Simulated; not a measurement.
# Ag2Tb2Cd2Te6, PBE: a self-consistent calculation at fixed positions

Program: an electronic-structure code (development build), plane waves with its own PAW datasets. The cell is a known structure type with other elements put in, then strained and with its atoms displaced. It was generated, and needn't be a real material.

## Input

Lengths are in Å, energies in eV and positions fractional. Keys for the starting density, mixing and convergence are left out.

```yaml
crystal:
  lattice:
    - [4.262174, 0.042946, -0.04727]
    - [2.050943, -7.77663, 0.055196]
    - [0.123867, 0.110693, -11.011621]
  atoms:
    - { symbol: Ag, position: [0.793083, 0.524698, 0.23518] }
    - { symbol: Ag, position: [0.271562, 0.486383, 0.74801] }
    - { symbol: Tb, position: [0.995919, 0.009059, 0.482489] }
    - { symbol: Tb, position: [0.961926, 0.008329, 0.991961] }
    - { symbol: Cd, position: [0.447674, 0.064469, 0.236821] }
    - { symbol: Cd, position: [0.506449, 0.930178, 0.768303] }
    - { symbol: Te, position: [0.348835, 0.228079, 0.44576] }
    - { symbol: Te, position: [0.634744, 0.755774, 0.946725] }
    - { symbol: Te, position: [0.592795, 0.75002, 0.556646] }
    - { symbol: Te, position: [0.364901, 0.236333, 0.054276] }
    - { symbol: Te, position: [0.078264, 0.907346, 0.254462] }
    - { symbol: Te, position: [0.924187, 0.129099, 0.766003] }
kpoints:
  mp_grid: { grid: [4, 3, 2], shift: [0.5, 0.5, 0.0] }
magnetization:
  spin_polarized: false
scf:
  occupations: { method: fermi_dirac }
  lower_state_search: "off"
hamiltonian:
  pseudopotentials: { kind: paw }
  xc: pbe
basis:
  ecutwfc: 420
```

## Result

- Free energy: -93446.2734 eV per cell, -7787.1895 eV per atom (its zero depends on the PAW datasets)
- Energy extrapolated to zero smearing: -93445.4587 eV per cell
- Valence electrons: 212
- k-points at the start of the run: 12
- Spin: not polarised

Electrons near each atom are the smooth valence density's integral over a sphere (radii in Å: Ag 1.40, Tb 1.40, Cd 1.40, Te 1.40). The spheres may overlap, only waves up to 11 Å⁻¹ are summed, and the values aren't ionic charges.

| Atom | Electrons |
|---|---|
| Ag 1 | 17.70 |
| Ag 2 | 17.70 |
| Tb 3 | 17.16 |
| Tb 4 | 17.17 |
| Cd 5 | 19.43 |
| Cd 6 | 19.15 |
| Te 7 | 14.33 |
| Te 8 | 14.32 |
| Te 9 | 14.15 |
| Te 10 | 14.34 |
| Te 11 | 14.60 |
| Te 12 | 14.34 |

Long-wave Fourier components of the smooth valence density, as its integral over the cell times exp(-iG·r), in electrons:

| h k l | d, Å | Re | Im |
|---|---|---|---|
| 0 0 1 | 11.008 | 6.56 | -0.98 |
| 0 1 0 | 7.796 | 59.4 | -2.45 |
| 0 1 -1 | 6.422 | 14.1 | 3.87 |
| 0 1 1 | 6.303 | -9.23 | -5.05 |
| 0 0 2 | 5.504 | -20.5 | 5.72 |
| 0 1 -2 | 4.539 | 14.5 | -13.0 |
| 0 1 2 | 4.455 | 14.0 | 10.8 |
| 1 0 0 | 4.131 | -12.4 | -4.47 |
| 1 1 0 | 4.089 | -20.4 | -9.07 |
| 1 0 1 | 3.902 | 0.01 | -0.90 |
| 0 2 0 | 3.898 | 35.4 | -9.47 |
| 1 1 1 | 3.853 | -10.9 | 11.9 |
| 1 0 -1 | 3.834 | -2.54 | 16.1 |
| 1 1 -1 | 3.813 | 2.05 | -3.77 |

This state isn't known to be the ground state.
